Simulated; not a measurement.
# Nb2O10P2, PBE: a self-consistent calculation at fixed positions

Program: an electronic-structure code (development build), plane waves with its own PAW datasets. The cell is strained, with displaced atoms. It was generated, and needn't be a real material.

## Input

Lengths are in Å, energies in eV and positions fractional. Keys for the starting density, mixing and convergence are left out.

```yaml
crystal:
  lattice:
    - [6.355335, 0.038487, 0.013158]
    - [0.038487, 6.374382, -0.001449]
    - [0.008464, -0.000932, 4.101755]
  atoms:
    - { symbol: Nb, position: [0.250279, 0.259187, 0.786112] }
    - { symbol: Nb, position: [0.759188, 0.753031, 0.217345] }
    - { symbol: O, position: [0.25906, 0.254409, 0.21427] }
    - { symbol: O, position: [0.753354, 0.745363, 0.793852] }
    - { symbol: P, position: [0.243728, 0.7512, 0.478926] }
    - { symbol: P, position: [0.751705, 0.246988, 0.495218] }
    - { symbol: O, position: [0.745697, 0.441123, 0.291619] }
    - { symbol: O, position: [0.061562, 0.750584, 0.291098] }
    - { symbol: O, position: [0.741781, 0.047561, 0.287961] }
    - { symbol: O, position: [0.448866, 0.749544, 0.291107] }
    - { symbol: O, position: [0.257262, 0.555303, 0.707036] }
    - { symbol: O, position: [0.553921, 0.256433, 0.711009] }
    - { symbol: O, position: [0.254447, 0.934193, 0.707632] }
    - { symbol: O, position: [0.947423, 0.252768, 0.7187] }
kpoints:
  mp_grid: { grid: [3, 3, 5], shift: [0.0, 0.0, 0.5] }
magnetization:
  spin_polarized: false
scf:
  occupations: { method: fermi_dirac }
  lower_state_search: "off"
hamiltonian:
  pseudopotentials: { kind: paw }
  xc: pbe
basis:
  ecutwfc: 420
```

## Result

- Free energy: -16298.8266 eV per cell, -1164.2019 eV per atom (its zero depends on the PAW datasets)
- Energy extrapolated to zero smearing: -16298.8266 eV per cell
- Valence electrons: 96
- k-points at the start of the run: 23
- Spin: not polarised

Electrons near each atom are the smooth valence density's integral over a sphere (radii in Å: Nb 1.40, O 0.95, P 1.39). The spheres may overlap, only waves up to 11 Å⁻¹ are summed, and the values aren't ionic charges.

| Atom | Electrons |
|---|---|
| Nb 1 | 12.28 |
| Nb 2 | 12.37 |
| O 3 | 5.76 |
| O 4 | 5.77 |
| P 5 | 10.79 |
| P 6 | 9.92 |
| O 7 | 5.99 |
| O 8 | 6.14 |
| O 9 | 5.99 |
| O 10 | 5.98 |
| O 11 | 5.96 |
| O 12 | 5.97 |
| O 13 | 5.97 |
| O 14 | 5.95 |

Long-wave Fourier components of the smooth valence density, as its integral over the cell times exp(-iG·r), in electrons:

| h k l | d, Å | Re | Im |
|---|---|---|---|
| 0 1 0 | 6.374 | -0.98 | 0.52 |
| 1 0 0 | 6.355 | -0.49 | -0.30 |
| 1 1 0 | 4.528 | -8.45 | 1.67 |
| 1 -1 0 | 4.473 | 8.67 | -0.05 |
| 0 0 1 | 4.102 | -8.91 | -0.40 |
| 1 0 1 | 3.453 | 17.9 | 0.56 |
| 0 1 -1 | 3.450 | -17.8 | 0.63 |
| 0 1 1 | 3.449 | 17.7 | -1.49 |
| 1 0 -1 | 3.440 | -17.1 | 0.31 |
| 0 2 0 | 3.187 | -31.2 | 2.65 |
| 2 0 0 | 3.178 | -30.7 | 0.87 |
| 1 1 1 | 3.044 | -10.5 | 0.42 |
| 1 1 -1 | 3.036 | -12.1 | -0.21 |
| 1 -1 1 | 3.028 | 10.6 | 0.36 |

This state isn't known to be the ground state.
